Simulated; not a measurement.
# Hf8O16, PBEsol +U: a self-consistent calculation at fixed positions

Program: an electronic-structure code (development build), plane waves with its own PAW datasets. The cell is a crystal's, with a point defect. It was generated, and needn't be a real material.

## Input

Lengths are in Å, energies in eV and positions fractional. Keys for the starting density, mixing and convergence are left out.

```yaml
crystal:
  lattice:
    - [0.0, 5.1418509, 5.1418509]
    - [5.1418509, 0.0, 5.1418509]
    - [5.1418509, 5.1418509, 0.0]
  atoms:
    - { symbol: Hf, position: [0.005997414, 0.005997414, 0.005997414] }
    - { symbol: Hf, position: [0.005997414, 0.005997414, 0.482007758] }
    - { symbol: Hf, position: [0.005997414, 0.482007758, 0.005997414] }
    - { symbol: Hf, position: [0.0, 0.5, 0.5] }
    - { symbol: Hf, position: [0.482007758, 0.005997414, 0.005997414] }
    - { symbol: Hf, position: [0.5, 0.0, 0.5] }
    - { symbol: Hf, position: [0.5, 0.5, 0.0] }
    - { symbol: Hf, position: [0.5, 0.5, 0.5] }
    - { symbol: O, position: [0.125, 0.125, 0.125] }
    - { symbol: O, position: [0.125, 0.125, 0.625] }
    - { symbol: O, position: [0.125, 0.625, 0.125] }
    - { symbol: O, position: [0.125, 0.625, 0.625] }
    - { symbol: O, position: [0.625, 0.125, 0.125] }
    - { symbol: O, position: [0.625, 0.125, 0.625] }
    - { symbol: O, position: [0.625, 0.625, 0.125] }
    - { symbol: O, position: [0.625, 0.625, 0.625] }
    - { symbol: O, position: [0.375, 0.375, 0.375] }
    - { symbol: O, position: [0.375, 0.375, 0.875] }
    - { symbol: O, position: [0.375, 0.875, 0.375] }
    - { symbol: O, position: [0.375, 0.875, 0.875] }
    - { symbol: O, position: [0.875, 0.375, 0.375] }
    - { symbol: O, position: [0.875, 0.375, 0.875] }
    - { symbol: O, position: [0.875, 0.875, 0.375] }
    - { symbol: O, position: [0.875, 0.875, 0.875], spin: 1.0 }
kpoints:
  mp_grid: { grid: [3, 3, 3], shift: [0.0, 0.0, 0.0] }
magnetization:
  spin_polarized: true
scf:
  occupations: { method: gaussian, width: 0.0126 }
hamiltonian:
  pseudopotentials: { kind: paw }
  xc: pbesol
  hubbard:
    projectors: all-electron-ortho-atomic
    sites: [{ species: O, l: p, u_eff: 6.34 }]
basis:
  ecutwfc: 420
total_charge: 1
```

## Result

- Free energy: -133772.4717 eV per cell, -5573.8530 eV per atom (its zero depends on the PAW datasets)
- Energy extrapolated to zero smearing: -133772.4717 eV per cell
- Valence electrons: 303
- k-points at the start of the run: 14 (the crystal's symmetry wasn't imposed)
- Spin: collinear

Electrons near each atom are the smooth valence density's integral over a sphere (radii in Å: Hf 1.40, O 0.95). The spheres may overlap, only waves up to 11 Å⁻¹ are summed, and the values aren't ionic charges. The spin moments are the program's own, from other spheres that don't overlap.

| Atom | Electrons | Spin moment, μB |
|---|---|---|
| Hf 1 | 23.87 | 0.00 |
| Hf 2 | 23.87 | 0.00 |
| Hf 3 | 23.87 | 0.00 |
| Hf 4 | 23.83 | 0.00 |
| Hf 5 | 23.87 | 0.00 |
| Hf 6 | 23.83 | 0.00 |
| Hf 7 | 23.83 | 0.00 |
| Hf 8 | 23.83 | 0.00 |
| O 9 | 5.93 | 0.01 |
| O 10 | 5.82 | 0.00 |
| O 11 | 5.80 | 0.10 |
| O 12 | 5.82 | 0.00 |
| O 13 | 5.82 | 0.00 |
| O 14 | 5.80 | 0.10 |
| O 15 | 5.82 | 0.00 |
| O 16 | 5.84 | 0.00 |
| O 17 | 5.83 | 0.02 |
| O 18 | 5.85 | 0.00 |
| O 19 | 5.85 | 0.00 |
| O 20 | 5.85 | 0.00 |
| O 21 | 5.85 | 0.00 |
| O 22 | 5.85 | 0.00 |
| O 23 | 5.85 | 0.00 |
| O 24 | 5.56 | 0.74 |

Long-wave Fourier components of the smooth valence density, as its integral over the cell times exp(-iG·r), in electrons:

| h k l | d, Å | Re | Im |
|---|---|---|---|
| 0 1 0 | 5.937 | -0.08 | -5.19 |
| 1 0 0 | 5.937 | -0.08 | -5.19 |
| 1 1 1 | 5.937 | 0.08 | -5.19 |
| 0 0 1 | 5.937 | -0.08 | -5.19 |
| 1 1 0 | 5.142 | 0.00 | -6.75 |
| 0 1 1 | 5.142 | 0.00 | -6.75 |
| 1 0 1 | 5.142 | 0.00 | -6.58 |
| 1 2 1 | 3.636 | -0.05 | 0.00 |
| 1 -1 0 | 3.636 | 0.24 | 0.00 |
| 2 1 1 | 3.636 | -0.24 | 0.00 |
| 0 1 -1 | 3.636 | 0.24 | 0.00 |
| 1 0 -1 | 3.636 | 0.05 | 0.00 |
| 1 1 2 | 3.636 | -0.24 | 0.00 |
| 0 2 1 | 3.101 | -0.32 | -1.50 |

This state isn't known to be the ground state.
